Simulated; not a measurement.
# Ba2O6MnW, r2SCAN: a self-consistent calculation at fixed positions

Program: an electronic-structure code (development build), plane waves with its own PAW datasets. The cell is disordered. It was generated, and needn't be a real material.

## Input

Lengths are in Å, energies in eV and positions fractional. Keys for the starting density, mixing and convergence are left out.

```yaml
crystal:
  lattice:
    - [5.220359, 0.746686, 1.013993]
    - [-0.087461, 5.365651, 0.156278]
    - [-1.112816, -0.746213, 5.203464]
  atoms:
    - { symbol: Ba, position: [0.423273, 0.487408, 0.184546] }
    - { symbol: Ba, position: [0.896879, 0.784885, 0.522043] }
    - { symbol: O, position: [0.023563, 0.344617, 0.950376] }
    - { symbol: O, position: [0.649732, 0.869761, 0.962309] }
    - { symbol: O, position: [0.387252, 0.583701, 0.670215] }
    - { symbol: O, position: [0.486573, 0.974569, 0.296811] }
    - { symbol: O, position: [0.760848, 0.522374, 0.860052] }
    - { symbol: O, position: [0.064847, 0.251852, 0.360638] }
    - { symbol: Mn, position: [0.074442, 0.965123, 0.048432] }
    - { symbol: W, position: [0.332294, 0.131398, 0.681001] }
kpoints:
  mp_grid: { grid: [4, 4, 4], shift: [0.0, 0.5, 0.0] }
magnetization:
  spin_polarized: false
scf:
  occupations: { method: fermi_dirac }
  lower_state_search: "off"
hamiltonian:
  pseudopotentials: { kind: paw }
  xc: r2scan
basis:
  ecutwfc: 500
```

## Result

- Free energy: -29629.7296 eV per cell, -2962.9730 eV per atom (its zero depends on the PAW datasets)
- Energy extrapolated to zero smearing: -29629.5919 eV per cell
- Valence electrons: 85
- k-points at the start of the run: 32
- Spin: not polarised

Electrons near each atom are the smooth valence density's integral over a sphere (radii in Å: Ba 1.40, O 0.95, Mn 1.40, W 1.40). The spheres may overlap, only waves up to 11 Å⁻¹ are summed, and the values aren't ionic charges.

| Atom | Electrons |
|---|---|
| Ba 1 | 7.46 |
| Ba 2 | 7.45 |
| O 3 | 5.51 |
| O 4 | 5.42 |
| O 5 | 5.50 |
| O 6 | 5.54 |
| O 7 | 5.42 |
| O 8 | 5.55 |
| Mn 9 | 14.16 |
| W 10 | 11.88 |

Long-wave Fourier components of the smooth valence density, as the integral over the cell of the density times exp(-iG·r), in electrons:

| h k l | d, Å | Re | Im |
|---|---|---|---|
| 0 0 1 | 5.341 | 10.0 | 3.33 |
| 1 0 0 | 5.324 | 3.47 | -11.7 |
| 0 1 0 | 5.296 | 10.8 | -0.89 |
| 1 1 0 | 4.015 | -6.72 | -10.7 |
| 0 1 -1 | 3.971 | 3.30 | 7.48 |
| 1 0 -1 | 3.817 | 8.96 | 7.34 |
| 1 0 1 | 3.725 | 7.90 | 0.23 |
| 0 1 1 | 3.580 | 3.81 | -3.64 |
| 1 -1 0 | 3.539 | 16.8 | -2.37 |
| 1 1 -1 | 3.369 | 7.14 | -1.21 |
| 1 1 1 | 3.070 | 9.25 | -12.5 |
| 1 -1 1 | 3.025 | 11.1 | 1.02 |
| 1 -1 -1 | 2.881 | -2.37 | -1.67 |
| 0 0 2 | 2.670 | 4.34 | -1.84 |

This state isn't known to be the ground state. Spin polarisation was switched off, and a magnetic state may lie much lower.
